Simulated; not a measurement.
# RhTe2, r2SCAN: a self-consistent calculation at fixed positions

Program: an electronic-structure code (development build), plane waves with its own PAW datasets. The cell matches entry 9009118 of the Crystallography Open Database, at 1.009 times its volume per atom.

## Input

Lengths are in Å, energies in eV and positions fractional. Keys for the starting density, mixing and convergence are left out.

```yaml
crystal:
  lattice:
    - [3.93171343, 0.0, 0.0]
    - [-1.96585672, 3.40496413, 0.0]
    - [0.0, 0.0, 5.42616573]
  atoms:
    - { symbol: Rh, position: [0.0, 0.0, 0.0] }
    - { symbol: Te, position: [0.33333, 0.66667, 0.25] }
    - { symbol: Te, position: [0.66667, 0.33333, 0.75] }
kpoints:
  mp_grid: { grid: [5, 5, 4], shift: [0.0, 0.0, 0.5] }
magnetization:
  spin_polarized: false
scf:
  occupations: { method: fermi_dirac }
  lower_state_search: "off"
hamiltonian:
  pseudopotentials: { kind: paw }
  xc: r2scan
basis:
  ecutwfc: 500
```

## Result

- Free energy: -20406.2324 eV per cell, -6802.0775 eV per atom (its zero depends on the PAW datasets)
- Energy extrapolated to zero smearing: -20406.2084 eV per cell
- Valence electrons: 49
- k-points at the start of the run: 14
- Spin: not polarised

Electrons near each atom are the smooth valence density's integral over a sphere (radii in Å: Rh 1.40, Te 1.40). The spheres may overlap, only waves up to 11 Å⁻¹ are summed, and the values aren't ionic charges.

| Atom | Electrons |
|---|---|
| Rh 1 | 16.47 |
| Te 2 | 14.12 |
| Te 3 | 14.12 |

Long-wave Fourier components of the smooth valence density, as its integral over the cell times exp(-iG·r), in electrons:

| h k l | d, Å | Re | Im |
|---|---|---|---|
| 0 0 1 | 5.426 | 14.6 | 0.00 |
| 1 0 0 | 3.405 | 1.49 | 0.00 |
| 0 1 0 | 3.405 | 1.49 | 0.00 |
| 1 -1 0 | 3.405 | 1.49 | 0.00 |
| 1 0 1 | 2.884 | -5.28 | 0.00 |
| 1 0 -1 | 2.884 | 26.0 | 0.00 |
| 0 1 1 | 2.884 | 26.0 | 0.00 |
| 0 1 -1 | 2.884 | -5.28 | 0.00 |
| 1 -1 1 | 2.884 | 26.0 | 0.00 |
| 1 -1 -1 | 2.884 | -5.28 | 0.00 |
| 0 0 2 | 2.713 | -7.24 | 0.00 |
| 0 1 2 | 2.122 | 13.7 | 0.00 |
| 0 1 -2 | 2.122 | 13.7 | 0.00 |
| 1 0 2 | 2.122 | 13.7 | 0.00 |

This state isn't known to be the ground state.
